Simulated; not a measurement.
# ErIr5, PBE: a self-consistent calculation at fixed positions

Program: an electronic-structure code (development build), plane waves with its own PAW datasets. The cell is a known structure type with other elements put in, then strained and with its atoms displaced. It was generated, and needn't be a real material.

## Input

Lengths are in Å, energies in eV and positions fractional. Keys for the starting density, mixing and convergence are left out.

```yaml
crystal:
  lattice:
    - [2.711606, 4.66112, 0.008223]
    - [-2.645417, 4.622906, -0.003532]
    - [0.009204, 0.00212, 4.172521]
  atoms:
    - { symbol: Er, position: [0.003494, 0.986243, 0.973432] }
    - { symbol: Ir, position: [0.481622, 0.547631, 0.473328] }
    - { symbol: Ir, position: [0.500993, 0.027952, 0.51124] }
    - { symbol: Ir, position: [0.02323, 0.474981, 0.491056] }
    - { symbol: Ir, position: [0.26637, 0.372285, 0.004346] }
    - { symbol: Ir, position: [0.686554, 0.679076, 0.013768] }
kpoints:
  mp_grid: { grid: [4, 4, 4], shift: [0.5, 0.5, 0.5] }
magnetization:
  spin_polarized: false
scf:
  occupations: { method: fermi_dirac }
  lower_state_search: "off"
hamiltonian:
  pseudopotentials: { kind: paw }
  xc: pbe
basis:
  ecutwfc: 420
```

## Result

- Free energy: -71762.7704 eV per cell, -11960.4617 eV per atom (its zero depends on the PAW datasets)
- Energy extrapolated to zero smearing: -71762.4131 eV per cell
- Valence electrons: 107
- k-points at the start of the run: 32
- Spin: not polarised

Electrons near each atom are the smooth valence density's integral over a sphere (radii in Å: Er 1.40, Ir 1.40). The spheres may overlap, only waves up to 11 Å⁻¹ are summed, and the values aren't ionic charges.

| Atom | Electrons |
|---|---|
| Er 1 | 20.00 |
| Ir 2 | 16.12 |
| Ir 3 | 16.20 |
| Ir 4 | 16.50 |
| Ir 5 | 16.41 |
| Ir 6 | 16.22 |

Long-wave Fourier components of the smooth valence density, as its integral over the cell times exp(-iG·r), in electrons:

| h k l | d, Å | Re | Im |
|---|---|---|---|
| 1 0 0 | 4.668 | -2.07 | -4.79 |
| 1 1 0 | 4.642 | -12.9 | 1.24 |
| 0 1 0 | 4.611 | -9.93 | 3.54 |
| 0 0 1 | 4.173 | 4.56 | -0.50 |
| 1 0 1 | 3.118 | 20.2 | 4.77 |
| 1 1 1 | 3.104 | 10.5 | 2.71 |
| 1 0 -1 | 3.104 | 19.5 | -1.75 |
| 1 1 -1 | 3.102 | 12.6 | -0.14 |
| 0 1 -1 | 3.099 | 11.8 | -2.41 |
| 0 1 1 | 3.089 | 13.6 | 9.50 |
| 2 1 0 | 2.696 | 20.1 | 2.93 |
| 1 -1 0 | 2.678 | 19.9 | 8.22 |
| 1 2 0 | 2.663 | 22.7 | 7.60 |
| 2 0 0 | 2.334 | 21.0 | -4.91 |

This state isn't known to be the ground state.
